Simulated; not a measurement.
# Cu2S2, r2SCAN: a self-consistent calculation at fixed positions

Program: an electronic-structure code (development build), plane waves with its own PAW datasets. The cell is a known structure type with other elements put in, at an estimated volume. It was generated, and needn't be a real material.

## Input

Lengths are in Å, energies in eV and positions fractional. Keys for the starting density, mixing and convergence are left out.

```yaml
crystal:
  lattice:
    - [5.11562295, 2.55781148, 2.55781148]
    - [2.55781148, 5.11562295, 2.55781148]
    - [2.55781148, 2.55781148, 5.11562295]
  atoms:
    - { symbol: Cu, position: [0.0, 0.0, 0.0], spin: 1.0 }
    - { symbol: Cu, position: [0.5, 0.5, 0.5], spin: 1.0 }
    - { symbol: S, position: [0.25, 0.25, 0.25] }
    - { symbol: S, position: [0.75, 0.75, 0.75] }
kpoints:
  mp_grid: { grid: [6, 6, 6], shift: [0.5, 0.5, 0.5] }
magnetization:
  spin_polarized: true
scf:
  occupations: { method: fermi_dirac }
hamiltonian:
  pseudopotentials: { kind: paw }
  xc: r2scan
basis:
  ecutwfc: 500
```

## Result

- Free energy: -15074.4093 eV per cell, -3768.6023 eV per atom (its zero depends on the PAW datasets)
- Energy extrapolated to zero smearing: -15074.3636 eV per cell
- Valence electrons: 50
- k-points at the start of the run: 28
- Spin: collinear, with every site's spin moment under 0.01 μB

Electrons near each atom are the smooth valence density's integral over a sphere (radii in Å: Cu 1.40, S 1.32). The spheres may overlap, only waves up to 11 Å⁻¹ are summed, and the values aren't ionic charges.

| Atom | Electrons |
|---|---|
| Cu 1 | 18.24 |
| Cu 2 | 18.24 |
| S 3 | 5.29 |
| S 4 | 5.29 |

Long-wave Fourier components of the smooth valence density, as its integral over the cell times exp(-iG·r), in electrons:

| h k l | d, Å | Re | Im |
|---|---|---|---|
| 2 2 2 | 2.954 | 23.8 | 0.00 |
| 1 0 1 | 2.954 | 23.8 | 0.00 |
| 0 1 1 | 2.954 | 23.8 | 0.00 |
| 1 1 0 | 2.954 | 23.8 | 0.00 |
| 1 1 2 | 2.558 | 30.5 | 0.00 |
| 2 1 1 | 2.558 | 30.5 | 0.00 |
| 1 2 1 | 2.558 | 30.5 | 0.00 |
| 2 3 3 | 1.809 | 21.9 | 0.00 |
| 3 2 3 | 1.809 | 21.9 | 0.00 |
| 3 3 2 | 1.809 | 21.9 | 0.00 |
| 0 1 -1 | 1.809 | 21.9 | 0.00 |
| 1 0 -1 | 1.809 | 21.9 | 0.00 |
| 1 -1 0 | 1.809 | 21.9 | 0.00 |
| 3 3 4 | 1.542 | 17.9 | 0.00 |

This state isn't known to be the ground state.
